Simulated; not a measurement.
# BiAgCs2Br6, BLYP: a self-consistent calculation at fixed positions

Program: an electronic-structure code (development build), plane waves with its own PAW datasets. The cell matches entry 4131244 of the Crystallography Open Database, at 1.029 times its volume per atom.

## Input

Lengths are in Å, energies in eV and positions fractional. Keys for the starting density, mixing and convergence are left out.

```yaml
crystal:
  lattice:
    - [0.0, 5.669355, 5.669355]
    - [5.669355, 0.0, 5.669355]
    - [5.669355, 5.669355, 0.0]
  atoms:
    - { symbol: Bi, position: [0.0, 0.0, 0.0] }
    - { symbol: Ag, position: [0.5, 0.5, 0.5] }
    - { symbol: Cs, position: [0.25, 0.25, 0.25] }
    - { symbol: Cs, position: [0.75, 0.75, 0.75] }
    - { symbol: Br, position: [0.25055, 0.74945, 0.25055] }
    - { symbol: Br, position: [0.25055, 0.74945, 0.74945] }
    - { symbol: Br, position: [0.74945, 0.25055, 0.74945] }
    - { symbol: Br, position: [0.74945, 0.25055, 0.25055] }
    - { symbol: Br, position: [0.25055, 0.25055, 0.74945] }
    - { symbol: Br, position: [0.74945, 0.74945, 0.25055] }
kpoints:
  mp_grid: { grid: [3, 3, 3], shift: [0.0, 0.0, 0.0] }
magnetization:
  spin_polarized: false
scf:
  occupations: { method: fermi_dirac, width: 0.0672 }
  lower_state_search: "off"
hamiltonian:
  pseudopotentials: { kind: paw }
  xc: blyp
basis:
  ecutwfc: 420
```

## Result

- Free energy: -48190.1446 eV per cell, -4819.0145 eV per atom (its zero depends on the PAW datasets)
- Energy extrapolated to zero smearing: -48190.1446 eV per cell
- Valence electrons: 94
- k-points at the start of the run: 4
- Spin: not polarised

Electrons near each atom are the smooth valence density's integral over a sphere (radii in Å: Bi 1.40, Ag 1.40, Cs 1.40, Br 1.40). The spheres may overlap, only waves up to 11 Å⁻¹ are summed, and the values aren't ionic charges.

| Atom | Electrons |
|---|---|
| Bi 1 | 12.62 |
| Ag 2 | 17.89 |
| Cs 3 | 6.66 |
| Cs 4 | 6.66 |
| Br 5 | 6.09 |
| Br 6 | 6.09 |
| Br 7 | 6.09 |
| Br 8 | 6.09 |
| Br 9 | 6.09 |
| Br 10 | 6.09 |

Long-wave Fourier components of the smooth valence density, as its integral over the cell times exp(-iG·r), in electrons:

| h k l | d, Å | Re | Im |
|---|---|---|---|
| 0 0 1 | 6.546 | -4.72 | 0.00 |
| 0 1 0 | 6.546 | -4.72 | 0.00 |
| 1 0 0 | 6.546 | -4.72 | 0.00 |
| 1 1 1 | 6.546 | -4.72 | 0.00 |
| 0 1 1 | 5.669 | 27.1 | 0.00 |
| 1 0 1 | 5.669 | 27.1 | 0.00 |
| 1 1 0 | 5.669 | 27.1 | 0.00 |
| 0 1 -1 | 4.009 | 25.4 | 0.00 |
| 1 0 -1 | 4.009 | 25.4 | 0.00 |
| 1 1 2 | 4.009 | 25.4 | 0.00 |
| 1 -1 0 | 4.009 | 25.4 | 0.00 |
| 1 2 1 | 4.009 | 25.4 | 0.00 |
| 2 1 1 | 4.009 | 25.4 | 0.00 |
| 0 1 2 | 3.419 | -4.88 | 0.00 |

This state isn't known to be the ground state.
